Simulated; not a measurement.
# Ca8In4, PBE: a self-consistent calculation at fixed positions

Program: an electronic-structure code (development build), plane waves with its own PAW datasets. The cell is a slab in vacuum. It was generated, and needn't be a real material.

## Input

Lengths are in Å, energies in eV and positions fractional. Keys for the starting density, mixing and convergence are left out.

```yaml
crystal:
  lattice:
    - [7.33744, 0.0, 0.0]
    - [-0.418267, 5.375524, 0.0]
    - [0.0, 0.0, 21.950019]
  atoms:
    - { symbol: Ca, position: [0.052898, 0.262342, 0.327938] }
    - { symbol: Ca, position: [0.466854, 0.697259, 0.085446] }
    - { symbol: Ca, position: [0.521639, 0.193054, 0.372456] }
    - { symbol: Ca, position: [0.953705, 0.739132, 0.132389] }
    - { symbol: In, position: [0.230454, 0.224381, 0.163407] }
    - { symbol: In, position: [0.250738, 0.738051, 0.401391] }
    - { symbol: In, position: [0.734052, 0.20521, 0.055248] }
    - { symbol: In, position: [0.777353, 0.766996, 0.262468] }
    - { symbol: Ca, position: [0.182539, 0.286203, 0.02446] }
    - { symbol: Ca, position: [0.337231, 0.734926, 0.251961] }
    - { symbol: Ca, position: [0.705928, 0.18781, 0.211109] }
    - { symbol: Ca, position: [0.840602, 0.716153, 0.417731] }
kpoints:
  mp_grid: { grid: [3, 4, 1], shift: [0.0, 0.0, 0.0] }
magnetization:
  spin_polarized: false
scf:
  occupations: { method: fermi_dirac }
  lower_state_search: "off"
hamiltonian:
  pseudopotentials: { kind: paw }
  xc: pbe
basis:
  ecutwfc: 420
```

## Result

- Free energy: -36925.6166 eV per cell, -3077.1347 eV per atom (its zero depends on the PAW datasets)
- Energy extrapolated to zero smearing: -36925.3802 eV per cell
- Valence electrons: 132
- k-points at the start of the run: 7
- Spin: not polarised

Electrons near each atom are the smooth valence density's integral over a sphere (radii in Å: Ca 1.40, In 1.40). The spheres may overlap, only waves up to 11 Å⁻¹ are summed, and the values aren't ionic charges.

| Atom | Electrons |
|---|---|
| Ca 1 | 8.36 |
| Ca 2 | 8.36 |
| Ca 3 | 8.35 |
| Ca 4 | 8.38 |
| In 5 | 11.44 |
| In 6 | 11.45 |
| In 7 | 11.37 |
| In 8 | 11.55 |
| Ca 9 | 8.37 |
| Ca 10 | 8.38 |
| Ca 11 | 8.50 |
| Ca 12 | 8.36 |

Long-wave Fourier components of the smooth valence density, as its integral over the cell times exp(-iG·r), in electrons:

| h k l | d, Å | Re | Im |
|---|---|---|---|
| 0 0 1 | 21.950 | 14.3 | -89.5 |
| 0 0 2 | 10.975 | -10.4 | -4.70 |
| 0 0 3 | 7.317 | 10.2 | -27.1 |
| 1 0 0 | 7.315 | 2.98 | -0.75 |
| 1 0 1 | 6.940 | -0.07 | 0.72 |
| 1 0 -1 | 6.940 | -2.14 | 4.20 |
| 1 0 2 | 6.087 | 3.33 | -3.06 |
| 1 0 -2 | 6.087 | -3.95 | -5.09 |
| 0 0 4 | 5.487 | -10.7 | -3.05 |
| 0 1 0 | 5.375 | 3.01 | 1.24 |
| 0 1 1 | 5.221 | 5.56 | -24.0 |
| 0 1 -1 | 5.221 | -4.55 | -16.0 |
| 1 0 3 | 5.173 | -8.40 | 0.74 |
| 1 0 -3 | 5.173 | 5.64 | 0.10 |

This state isn't known to be the ground state.
